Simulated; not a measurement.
# SrFeO2, r2SCAN: a self-consistent calculation at fixed positions

Program: an electronic-structure code (development build), plane waves with its own PAW datasets. The cell is strained, with displaced atoms. It was generated, and needn't be a real material.

## Input

Lengths are in Å, energies in eV and positions fractional. Keys for the starting density, mixing and convergence are left out.

```yaml
crystal:
  lattice:
    - [3.946246, 0.009574, 0.004911]
    - [0.009574, 3.949145, 0.010347]
    - [0.004276, 0.009008, 3.425656]
  atoms:
    - { symbol: Sr, position: [0.491366, 0.505505, 0.525151] }
    - { symbol: Fe, position: [0.024133, 0.997909, 0.970219] }
    - { symbol: O, position: [0.522243, 0.919313, 0.966956] }
    - { symbol: O, position: [0.966873, 0.465583, 0.068511] }
kpoints:
  mp_grid: { grid: [5, 5, 5], shift: [0.0, 0.0, 0.0] }
magnetization:
  spin_polarized: true
scf:
  occupations: { method: fermi_dirac }
hamiltonian:
  pseudopotentials: { kind: paw }
  xc: r2scan
basis:
  ecutwfc: 500
```

## Result

- Free energy: -9181.1164 eV per cell, -2295.2791 eV per atom (its zero depends on the PAW datasets)
- Energy extrapolated to zero smearing: -9181.1100 eV per cell
- Valence electrons: 38
- k-points at the start of the run: 63
- Spin: collinear
- Total spin moment of the cell: about 4.0 μB

Electrons near each atom are the smooth valence density's integral over a sphere (radii in Å: Sr 1.40, Fe 1.40, O 0.95). The spheres may overlap, only waves up to 11 Å⁻¹ are summed, and the values aren't ionic charges. The spin moments are the program's own, from other spheres that don't overlap.

| Atom | Electrons | Spin moment, μB |
|---|---|---|
| Sr 1 | 8.24 | 0.00 |
| Fe 2 | 15.75 | 3.26 |
| O 3 | 5.76 | 0.17 |
| O 4 | 5.74 | 0.19 |

Long-wave Fourier components of the smooth valence density, as the integral over the cell of the density times exp(-iG·r), in electrons:

| h k l | d, Å | Re | Im |
|---|---|---|---|
| 0 1 0 | 3.949 | 6.12 | 1.77 |
| 1 0 0 | 3.946 | 6.45 | -0.47 |
| 0 0 1 | 3.426 | 15.7 | 2.04 |
| 1 1 0 | 2.798 | 7.07 | -4.81 |
| 1 -1 0 | 2.785 | 7.17 | 1.26 |
| 0 1 1 | 2.594 | 13.0 | 4.88 |
| 1 0 1 | 2.590 | 14.0 | -1.22 |
| 1 0 -1 | 2.584 | 12.8 | 1.21 |
| 0 1 -1 | 2.581 | 14.5 | -2.57 |
| 1 1 1 | 2.173 | 0.03 | -1.04 |
| 1 -1 -1 | 2.163 | 0.47 | -2.61 |
| 1 1 -1 | 2.161 | 0.23 | -6.48 |
| 1 -1 1 | 2.159 | 0.10 | 3.26 |
| 0 2 0 | 1.974 | 15.0 | 3.88 |

This state isn't known to be the ground state.
